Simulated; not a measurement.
# Sc2Ni4, r2SCAN: a self-consistent calculation at fixed positions

Program: an electronic-structure code (development build), plane waves with its own PAW datasets. The cell is a known structure type with other elements put in, at an estimated volume. It was generated, and needn't be a real material.

## Input

Lengths are in Å, energies in eV and positions fractional. Keys for the starting density, mixing and convergence are left out.

```yaml
crystal:
  lattice:
    - [0.0, 3.42345476, 3.42345476]
    - [3.42345476, 0.0, 3.42345476]
    - [3.42345476, 3.42345476, 0.0]
  atoms:
    - { symbol: Sc, position: [0.0, 0.0, 0.0] }
    - { symbol: Sc, position: [0.25, 0.25, 0.25] }
    - { symbol: Ni, position: [0.625, 0.625, 0.625] }
    - { symbol: Ni, position: [0.125, 0.625, 0.625] }
    - { symbol: Ni, position: [0.625, 0.625, 0.125] }
    - { symbol: Ni, position: [0.625, 0.125, 0.625] }
kpoints:
  mp_grid: { grid: [5, 5, 5], shift: [0.0, 0.0, 0.0] }
magnetization:
  spin_polarized: false
scf:
  occupations: { method: fermi_dirac }
  lower_state_search: "off"
hamiltonian:
  pseudopotentials: { kind: paw }
  xc: r2scan
basis:
  ecutwfc: 500
```

## Result

- Free energy: -27665.3956 eV per cell, -4610.8993 eV per atom (its zero depends on the PAW datasets)
- Energy extrapolated to zero smearing: -27665.3266 eV per cell
- Valence electrons: 94
- k-points at the start of the run: 10
- Spin: not polarised

Electrons near each atom are the smooth valence density's integral over a sphere (radii in Å: Sc 1.40, Ni 1.38). The spheres may overlap, only waves up to 11 Å⁻¹ are summed, and the values aren't ionic charges.

| Atom | Electrons |
|---|---|
| Sc 1 | 9.70 |
| Sc 2 | 9.70 |
| Ni 3 | 18.00 |
| Ni 4 | 18.00 |
| Ni 5 | 18.00 |
| Ni 6 | 18.00 |

Long-wave Fourier components of the smooth valence density, as its integral over the cell times exp(-iG·r), in electrons:

| h k l | d, Å | Re | Im |
|---|---|---|---|
| 0 0 1 | 3.953 | -13.8 | 13.8 |
| 0 1 0 | 3.953 | -13.8 | 13.8 |
| 1 0 0 | 3.953 | -13.8 | 13.8 |
| 1 1 1 | 3.953 | -13.8 | -13.8 |
| 0 1 -1 | 2.421 | 10.2 | 0.00 |
| 1 0 -1 | 2.421 | 10.2 | 0.00 |
| 1 1 2 | 2.421 | 10.2 | 0.00 |
| 1 2 1 | 2.421 | 10.2 | 0.00 |
| 1 -1 0 | 2.421 | 10.2 | 0.00 |
| 2 1 1 | 2.421 | 10.2 | 0.00 |
| 0 1 2 | 2.064 | 19.4 | 19.4 |
| 0 2 1 | 2.064 | 19.4 | 19.4 |
| 1 0 2 | 2.064 | 19.4 | 19.4 |
| 1 1 -1 | 2.064 | 19.4 | -19.4 |

This state isn't known to be the ground state.
